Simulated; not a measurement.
# NaCrSe2Rh, r2SCANh: a self-consistent calculation at fixed positions

Program: an electronic-structure code (development build), plane waves with its own PAW datasets. The cell is a crystal's, with a point defect. It was generated, and needn't be a real material.

## Input

Lengths are in Å, energies in eV and positions fractional. Keys for the starting density, mixing and convergence are left out.

```yaml
crystal:
  lattice:
    - [2.088778, 3.575583, -0.050051]
    - [-1.911192, 3.473053, -0.05544]
    - [-0.049378, -2.460489, 7.485601]
  atoms:
    - { symbol: Na, position: [0.494817, 0.503007, 0.503691] }
    - { symbol: Cr, position: [0.954384, 0.026134, 0.003634], spin: 3.0 }
    - { symbol: Se, position: [0.304016, 0.249775, 0.786093] }
    - { symbol: Se, position: [0.724719, 0.718668, 0.207186] }
    - { symbol: Rh, position: [0.152509, 0.111733, 0.324059], spin: 1.0 }
kpoints:
  mp_grid: { grid: [3, 3, 1], shift: [0, 0, 0] }
magnetization:
  spin_polarized: true
scf:
  occupations: { method: fermi_dirac }
hamiltonian:
  pseudopotentials: { kind: paw }
  xc: r2scanh
basis:
  ecutwfc: 500
```

## Result

The hybrid ran on the mesh above. Its free energy and density were then corrected to a 5×5×3 mesh, by adding the change that an r2SCAN run showed between the two meshes.

- Free energy: -22242.2197 eV per cell, -4448.4439 eV per atom (its zero depends on the PAW datasets)
- Valence electrons: 72
- k-points at the start of the run: 5
- Spin: collinear
- Total spin moment of the cell: about 3.7 μB

Electrons near each atom are the smooth valence density's integral over a sphere (radii in Å: Na 1.40, Cr 1.40, Se 1.40, Rh 1.40). The spheres may overlap, only waves up to 11 Å⁻¹ are summed, and the values aren't ionic charges. The spin moments are the program's own, from other spheres that don't overlap.

| Atom | Electrons | Spin moment, μB |
|---|---|---|
| Na 1 | 8.44 | 0.01 |
| Cr 2 | 12.99 | 3.33 |
| Se 3 | 14.94 | -0.24 |
| Se 4 | 15.27 | -0.03 |
| Rh 5 | 16.50 | 0.24 |

Long-wave Fourier components of the smooth valence density, as its integral over the cell times exp(-iG·r), in electrons:

| h k l | d, Å | Re | Im |
|---|---|---|---|
| 0 0 1 | 7.448 | 4.82 | -13.9 |
| 0 0 2 | 3.724 | -11.5 | 8.34 |
| 1 0 0 | 3.503 | 3.83 | -6.79 |
| 1 1 -1 | 3.493 | 16.7 | 5.64 |
| 1 0 -1 | 3.398 | -1.12 | 16.5 |
| 0 1 0 | 3.354 | 9.62 | -9.37 |
| 1 1 0 | 3.329 | -6.05 | -10.5 |
| 0 1 -1 | 3.270 | -3.25 | 8.05 |
| 1 1 -2 | 3.019 | 29.4 | 8.58 |
| 1 0 1 | 2.982 | 24.0 | -0.46 |
| 0 1 1 | 2.883 | 25.7 | -3.74 |
| 1 0 -2 | 2.797 | -13.2 | 3.57 |
| 0 1 -2 | 2.730 | -15.2 | -3.78 |
| 1 1 1 | 2.726 | -17.4 | 5.68 |

This state isn't known to be the ground state.
